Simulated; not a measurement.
# Ti2N2Br2, HSE06: a self-consistent calculation at fixed positions

Program: an electronic-structure code (development build), plane waves with its own PAW datasets. The cell is strained, with displaced atoms. It was generated, and needn't be a real material.

## Input

Lengths are in Å, energies in eV and positions fractional. Keys for the starting density, mixing and convergence are left out.

```yaml
crystal:
  lattice:
    - [3.982421, -0.015207, 0.009653]
    - [-0.012968, 3.483575, 0.008984]
    - [0.02048, 0.022351, 8.624484]
  atoms:
    - { symbol: Ti, position: [0.019747, 0.512218, 0.0828], spin: 1.0 }
    - { symbol: Ti, position: [0.525787, 0.047614, 0.93356], spin: 1.0 }
    - { symbol: "N", position: [0.980837, 0.958782, 0.970185] }
    - { symbol: "N", position: [0.487217, 0.514895, 0.061353] }
    - { symbol: Br, position: [0.992654, 0.022594, 0.335423] }
    - { symbol: Br, position: [0.492717, 0.4954, 0.662585] }
kpoints:
  mp_grid: { grid: [3, 3, 1], shift: [0, 0, 0] }
magnetization:
  spin_polarized: true
scf:
  occupations: { method: fermi_dirac }
hamiltonian:
  pseudopotentials: { kind: paw }
  xc: hse06
basis:
  ecutwfc: 420
```

## Result

The hybrid ran on the mesh above. Its free energy and density were then corrected to a 5×5×2 mesh, by adding the change that a PBE run showed between the two meshes.

- Free energy: -11343.4934 eV per cell, -1890.5822 eV per atom (its zero depends on the PAW datasets)
- Valence electrons: 48
- k-points at the start of the run: 5
- Spin: collinear, with every site's spin moment under 0.01 μB

Electrons near each atom are the smooth valence density's integral over a sphere (radii in Å: Ti 1.40, N 1.02, Br 1.40). The spheres may overlap, only waves up to 11 Å⁻¹ are summed, and the values aren't ionic charges.

| Atom | Electrons |
|---|---|
| Ti 1 | 11.63 |
| Ti 2 | 11.30 |
| N 3 | 5.09 |
| N 4 | 5.02 |
| Br 5 | 6.04 |
| Br 6 | 6.00 |

Long-wave Fourier components of the smooth valence density, as the integral over the cell of the density times exp(-iG·r), in electrons:

| h k l | d, Å | Re | Im |
|---|---|---|---|
| 0 0 1 | 8.624 | 22.2 | -1.97 |
| 0 0 2 | 4.312 | 13.1 | -2.59 |
| 1 0 0 | 3.982 | 0.05 | 0.48 |
| 1 0 1 | 3.622 | -1.02 | -11.0 |
| 1 0 -1 | 3.609 | 0.87 | 11.9 |
| 0 1 0 | 3.483 | -0.48 | -1.01 |
| 0 1 1 | 3.236 | 0.98 | 3.05 |
| 0 1 -1 | 3.224 | -0.62 | -3.05 |
| 1 0 2 | 2.933 | -2.63 | -2.30 |
| 1 0 -2 | 2.919 | 1.68 | 3.35 |
| 0 0 3 | 2.875 | 11.9 | -1.58 |
| 0 1 2 | 2.717 | 3.42 | 17.8 |
| 0 1 -2 | 2.703 | -0.51 | -17.4 |
| 1 -1 0 | 2.632 | -2.32 | -0.03 |

This state isn't known to be the ground state. A hybrid can settle in a wrong state on a partly filled d or f shell, so these values are doubtful.
